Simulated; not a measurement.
# O4Ca2Ti, LDA with spin-orbit coupling: a self-consistent calculation at fixed positions

Program: an electronic-structure code (development build), plane waves with its own PAW datasets. The cell is a known structure type with other elements put in, at an estimated volume. It was generated, and needn't be a real material.

## Input

Lengths are in Å, energies in eV and positions fractional. Keys for the starting density, mixing and convergence are left out.

```yaml
crystal:
  lattice:
    - [0.0, 3.80506861, 0.0]
    - [3.80506861, 0.0, 0.0]
    - [1.90253431, 1.90253431, -5.90506696]
  atoms:
    - { symbol: O, position: [0.153, 0.153, 0.694] }
    - { symbol: O, position: [0.847, 0.847, 0.306] }
    - { symbol: Ca, position: [0.353, 0.353, 0.294] }
    - { symbol: Ca, position: [0.647, 0.647, 0.706] }
    - { symbol: O, position: [0.0, 0.5, 0.0] }
    - { symbol: O, position: [0.5, 0.0, 0.0] }
    - { symbol: Ti, position: [0.0, 0.0, 0.0], spin: 1, spin_axis: [0.29319, 0.29319, -0.90999] }
kpoints:
  mp_grid: { grid: [5, 5, 3], shift: [0.0, 0.0, 0.0] }
magnetization:
  noncollinear: true
  spin_orbit: true
scf:
  occupations: { method: cold, width: 0.0139 }
hamiltonian:
  pseudopotentials: { kind: paw_fr }
  xc: lda
basis:
  ecutwfc: 420
```

## Result

- Free energy: -8228.4557 eV per cell, -1175.4937 eV per atom (its zero depends on the PAW datasets)
- Energy extrapolated to zero smearing: -8228.4557 eV per cell
- Valence electrons: 56
- k-points at the start of the run: 24
- Spin: spinor wavefunctions, with every site's spin moment under 0.01 μB

Electrons near each atom are the smooth valence density's integral over a sphere (radii in Å: O 0.95, Ca 1.40, Ti 1.40). The spheres may overlap, only waves up to 11 Å⁻¹ are summed, and the values aren't ionic charges.

| Atom | Electrons |
|---|---|
| O 1 | 5.70 |
| O 2 | 5.70 |
| Ca 3 | 8.49 |
| Ca 4 | 8.49 |
| O 5 | 5.78 |
| O 6 | 5.78 |
| Ti 7 | 13.09 |

Long-wave Fourier components of the smooth valence density, as its integral over the cell times exp(-iG·r), in electrons:

| h k l | d, Å | Re | Im |
|---|---|---|---|
| 0 0 1 | 5.905 | 13.1 | 0.00 |
| 0 1 1 | 3.622 | 6.14 | 0.00 |
| 1 0 1 | 3.622 | 6.14 | 0.00 |
| 0 1 0 | 3.622 | 6.14 | 0.00 |
| 1 0 0 | 3.622 | 6.14 | 0.00 |
| 0 0 2 | 2.953 | -0.26 | 0.00 |
| 0 1 2 | 2.736 | 8.11 | 0.00 |
| 1 0 2 | 2.736 | 8.11 | 0.00 |
| 0 1 -1 | 2.736 | 8.11 | 0.00 |
| 1 0 -1 | 2.736 | 8.11 | 0.00 |
| 1 1 1 | 2.691 | 16.8 | 0.00 |
| 1 -1 0 | 2.691 | 16.8 | 0.00 |
| 1 1 2 | 2.448 | -6.94 | 0.00 |
| 1 -1 1 | 2.448 | -6.94 | 0.00 |

This state isn't known to be the ground state.
